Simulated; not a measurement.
# S8La4Cd2, a composed functional: a self-consistent calculation at fixed positions

Program: an electronic-structure code (development build), plane waves with its own PAW datasets. The cell is a known structure type with other elements put in, at an estimated volume, with no exact symmetry. It was generated, and needn't be a real material.

## Input

Lengths are in Å, energies in eV and positions fractional. Keys for the starting density, mixing and convergence are left out.

```yaml
crystal:
  lattice:
    - [0.19466229, 5.84017984, 6.01046144]
    - [6.32478981, 0.14542344, 6.0597013]
    - [6.16077419, 5.72540307, 0.30943905]
  atoms:
    - { symbol: S, position: [0.365281, 0.382111, 0.378716] }
    - { symbol: S, position: [0.369671, 0.884992, 0.876918] }
    - { symbol: S, position: [0.368494, 0.379636, 0.884098] }
    - { symbol: S, position: [0.857085, 0.388276, 0.869065] }
    - { symbol: S, position: [0.859937, 0.396326, 0.380757] }
    - { symbol: S, position: [0.860733, 0.880096, 0.866294] }
    - { symbol: S, position: [0.407529, 0.877126, 0.354207] }
    - { symbol: S, position: [0.86616, 0.867644, 0.392194] }
    - { symbol: La, position: [0.627927, 0.603397, 0.664221] }
    - { symbol: La, position: [0.1044, 0.626794, 0.625713] }
    - { symbol: La, position: [0.639967, 0.610298, 0.136571] }
    - { symbol: La, position: [0.609172, 0.138535, 0.620854] }
    - { symbol: Cd, position: [0.010689, 0.995388, 0.006952] }
    - { symbol: Cd, position: [0.246874, 0.248471, 0.261195] }
kpoints:
  mp_grid: { grid: [3, 3, 3], shift: [0.0, 0.0, 0.0] }
magnetization:
  spin_polarized: false
scf:
  occupations: { method: fermi_dirac }
  lower_state_search: "off"
hamiltonian:
  pseudopotentials: { kind: paw }
  xc: { exchange: r2scan, correlation: pbe }
basis:
  ecutwfc: 500
```

## Result

- Free energy: -48864.7308 eV per cell, -3490.3379 eV per atom (its zero depends on the PAW datasets)
- Energy extrapolated to zero smearing: -48864.7307 eV per cell
- Valence electrons: 132
- k-points at the start of the run: 14
- Spin: not polarised

Electrons near each atom are the smooth valence density's integral over a sphere (radii in Å: S 1.32, La 1.40, Cd 1.40). The spheres may overlap, only waves up to 11 Å⁻¹ are summed, and the values aren't ionic charges.

| Atom | Electrons |
|---|---|
| S 1 | 5.40 |
| S 2 | 5.41 |
| S 3 | 5.40 |
| S 4 | 5.53 |
| S 5 | 5.43 |
| S 6 | 5.35 |
| S 7 | 5.32 |
| S 8 | 5.44 |
| La 9 | 8.20 |
| La 10 | 8.10 |
| La 11 | 8.14 |
| La 12 | 8.10 |
| Cd 13 | 18.57 |
| Cd 14 | 18.61 |

Long-wave Fourier components of the smooth valence density, as its integral over the cell times exp(-iG·r), in electrons:

| h k l | d, Å | Re | Im |
|---|---|---|---|
| 1 1 1 | 7.064 | 8.31 | 3.69 |
| 0 1 0 | 6.826 | 3.71 | -6.40 |
| 1 0 0 | 6.776 | 5.58 | -4.90 |
| 0 0 1 | 6.590 | 5.69 | -5.91 |
| 0 1 1 | 6.137 | 0.41 | 0.81 |
| 1 1 0 | 5.868 | -2.43 | -1.13 |
| 1 0 1 | 5.706 | -2.09 | -1.00 |
| 1 2 1 | 4.373 | 32.0 | -1.46 |
| 1 1 2 | 4.185 | 31.9 | 0.78 |
| 2 1 1 | 4.185 | 31.4 | -4.86 |
| 1 -1 0 | 4.172 | 31.8 | -5.60 |
| 1 0 -1 | 4.121 | 31.1 | -0.18 |
| 0 1 -1 | 4.002 | 30.8 | 3.55 |
| 1 2 2 | 3.743 | 20.0 | -26.1 |

This state isn't known to be the ground state.
